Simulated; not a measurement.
# Fe2O2, PBE: a self-consistent calculation at fixed positions

Program: an electronic-structure code (development build), plane waves with its own PAW datasets. The cell is a known structure type with other elements put in, at an estimated volume. It was generated, and needn't be a real material.

## Input

Lengths are in Å, energies in eV and positions fractional. Keys for the starting density, mixing and convergence are left out.

```yaml
crystal:
  lattice:
    - [1.586129, 2.747254, 0.0]
    - [-1.586129, 2.747254, 0.0]
    - [0.0, 0.0, 4.947244]
  atoms:
    - { symbol: Fe, position: [0.3333, 0.3334, 0.0], spin: 3.4, spin_axis: [0.0, 0.0, 1.0] }
    - { symbol: Fe, position: [0.6666, 0.6667, 0.5], spin: 3.4, spin_axis: [1.0, 0.0, 0.0] }
    - { symbol: O, position: [0.3333, 0.3334, 0.375] }
    - { symbol: O, position: [0.6666, 0.6667, 0.875] }
kpoints:
  mp_grid: { grid: [7, 7, 4], shift: [0.0, 0.0, 0.5] }
magnetization:
  noncollinear: true
  spin_orbit: false
scf:
  occupations: { method: fermi_dirac }
hamiltonian:
  pseudopotentials: { kind: paw }
  xc: pbe
basis:
  ecutwfc: 420
```

## Result

The moments were held by a constraint that the input above leaves out: spin_locking {"lock_directions": true}.

- Free energy: -10094.0104 eV per cell, -2523.5026 eV per atom (its zero depends on the PAW datasets)
- Energy extrapolated to zero smearing: -10093.9488 eV per cell
- Valence electrons: 44
- k-points at the start of the run: 32
- Spin: spinor wavefunctions
- Total spin moment of the cell: about (3.6, 0.0, 3.6) μB

Electrons near each atom are the smooth valence density's integral over a sphere (radii in Å: Fe 1.40, O 0.95). The spheres may overlap, only waves up to 11 Å⁻¹ are summed, and the values aren't ionic charges. The spin moments are the program's own, under a smooth weight round each atom that overlaps its neighbours', so an atom can show some of a neighbour's spin and they needn't add up to the total.

| Atom | Electrons | Spin moment (x, y, z), μB |
|---|---|---|
| Fe 1 | 16.30 | 0.03, 0.00, 3.14 |
| Fe 2 | 16.30 | 3.14, 0.00, 0.03 |
| O 3 | 5.81 | 0.64, 0.00, 0.28 |
| O 4 | 5.81 | 0.28, 0.00, 0.64 |

Long-wave Fourier components of the smooth valence density, as its integral over the cell times exp(-iG·r), in electrons:

| h k l | d, Å | Re | Im |
|---|---|---|---|
| 0 1 0 | 2.747 | -15.0 | 0.00 |
| 1 0 0 | 2.747 | -15.0 | 0.00 |
| 1 1 0 | 2.747 | -15.0 | 0.00 |
| 0 0 2 | 2.474 | 20.2 | 7.69 |
| 0 1 1 | 2.402 | -4.61 | -12.5 |
| 0 1 -1 | 2.402 | 4.60 | -12.5 |
| 1 0 1 | 2.402 | -4.60 | -12.5 |
| 1 0 -1 | 2.402 | 4.61 | -12.5 |
| 1 1 1 | 2.402 | 4.61 | 12.5 |
| 1 1 -1 | 2.402 | -4.61 | 12.5 |
| 0 1 2 | 1.838 | -7.78 | -2.65 |
| 0 1 -2 | 1.838 | -7.78 | 2.65 |
| 1 0 2 | 1.838 | -7.78 | -2.65 |
| 1 0 -2 | 1.838 | -7.78 | 2.65 |
